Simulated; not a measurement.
# B2Zn2Na4Au4Lu2, r2SCAN: a self-consistent calculation at fixed positions

Program: an electronic-structure code (development build), plane waves with its own PAW datasets. The cell is a stack of two films. It was generated, and needn't be a real material.

## Input

Lengths are in Å, energies in eV and positions fractional. Keys for the starting density, mixing and convergence are left out.

```yaml
crystal:
  lattice:
    - [8.483526, -0.044154, -0.091643]
    - [0.028223, -5.308121, -0.011191]
    - [-0.080138, 0.01531, 7.431207]
  atoms:
    - { symbol: B, position: [0.743879, 0.31136, 0.293948] }
    - { symbol: B, position: [0.239106, 0.81646, 0.325436] }
    - { symbol: Zn, position: [0.245577, 0.55479, 0.062324] }
    - { symbol: Zn, position: [0.240179, 0.072342, 0.077379] }
    - { symbol: Na, position: [0.412868, 0.31353, 0.411339] }
    - { symbol: Na, position: [0.568618, 0.805805, 0.204613] }
    - { symbol: Na, position: [0.916496, 0.814125, 0.210245] }
    - { symbol: Na, position: [0.07669, 0.322843, 0.41299] }
    - { symbol: Au, position: [0.673956, 0.487124, 0.632804] }
    - { symbol: Au, position: [0.671839, 0.995683, 0.647676] }
    - { symbol: Au, position: [0.303925, 0.751223, 0.823961] }
    - { symbol: Au, position: [0.047436, 0.258302, 0.833547] }
    - { symbol: Lu, position: [0.95114, 0.754174, 0.822137] }
    - { symbol: Lu, position: [0.397471, 0.247556, 0.83126] }
kpoints:
  mp_grid: { grid: [2, 4, 3], shift: [0.5, 0.5, 0.5] }
magnetization:
  spin_polarized: false
scf:
  occupations: { method: fermi_dirac, width: 0.0116 }
  lower_state_search: "off"
hamiltonian:
  pseudopotentials: { kind: paw }
  xc: r2scan
basis:
  ecutwfc: 500
```

## Result

- Free energy: -95053.0970 eV per cell, -6789.5069 eV per atom (its zero depends on the PAW datasets)
- Energy extrapolated to zero smearing: -95053.0954 eV per cell
- Valence electrons: 192
- k-points at the start of the run: 12
- Spin: not polarised

Electrons near each atom are the smooth valence density's integral over a sphere (radii in Å: B 1.15, Zn 1.40, Na 1.40, Au 1.40, Lu 1.40). The spheres may overlap, only waves up to 11 Å⁻¹ are summed, and the values aren't ionic charges.

| Atom | Electrons |
|---|---|
| B 1 | 2.02 |
| B 2 | 2.22 |
| Zn 3 | 11.89 |
| Zn 4 | 11.57 |
| Na 5 | 8.32 |
| Na 6 | 8.23 |
| Na 7 | 8.29 |
| Na 8 | 8.24 |
| Au 9 | 17.85 |
| Au 10 | 17.85 |
| Au 11 | 18.17 |
| Au 12 | 17.94 |
| Lu 13 | 22.77 |
| Lu 14 | 22.97 |

Long-wave Fourier components of the smooth valence density, as its integral over the cell times exp(-iG·r), in electrons:

| h k l | d, Å | Re | Im |
|---|---|---|---|
| 1 0 0 | 8.482 | -0.89 | -20.8 |
| 0 0 1 | 7.430 | 24.2 | 59.2 |
| 1 0 -1 | 5.649 | 20.8 | -41.8 |
| 1 0 1 | 5.530 | 11.0 | -41.4 |
| 0 1 0 | 5.308 | -0.89 | -1.70 |
| 1 1 0 | 4.521 | -18.8 | 20.6 |
| 1 -1 0 | 4.478 | 17.7 | -11.6 |
| 0 1 -1 | 4.327 | 1.83 | 14.3 |
| 0 1 1 | 4.311 | 11.9 | 11.2 |
| 2 0 0 | 4.241 | -1.52 | 6.55 |
| 1 1 -1 | 3.888 | 10.5 | 7.34 |
| 1 -1 -1 | 3.849 | -13.1 | -4.22 |
| 1 1 1 | 3.837 | -16.4 | 5.73 |
| 1 -1 1 | 3.822 | 18.7 | -7.31 |

This state isn't known to be the ground state.
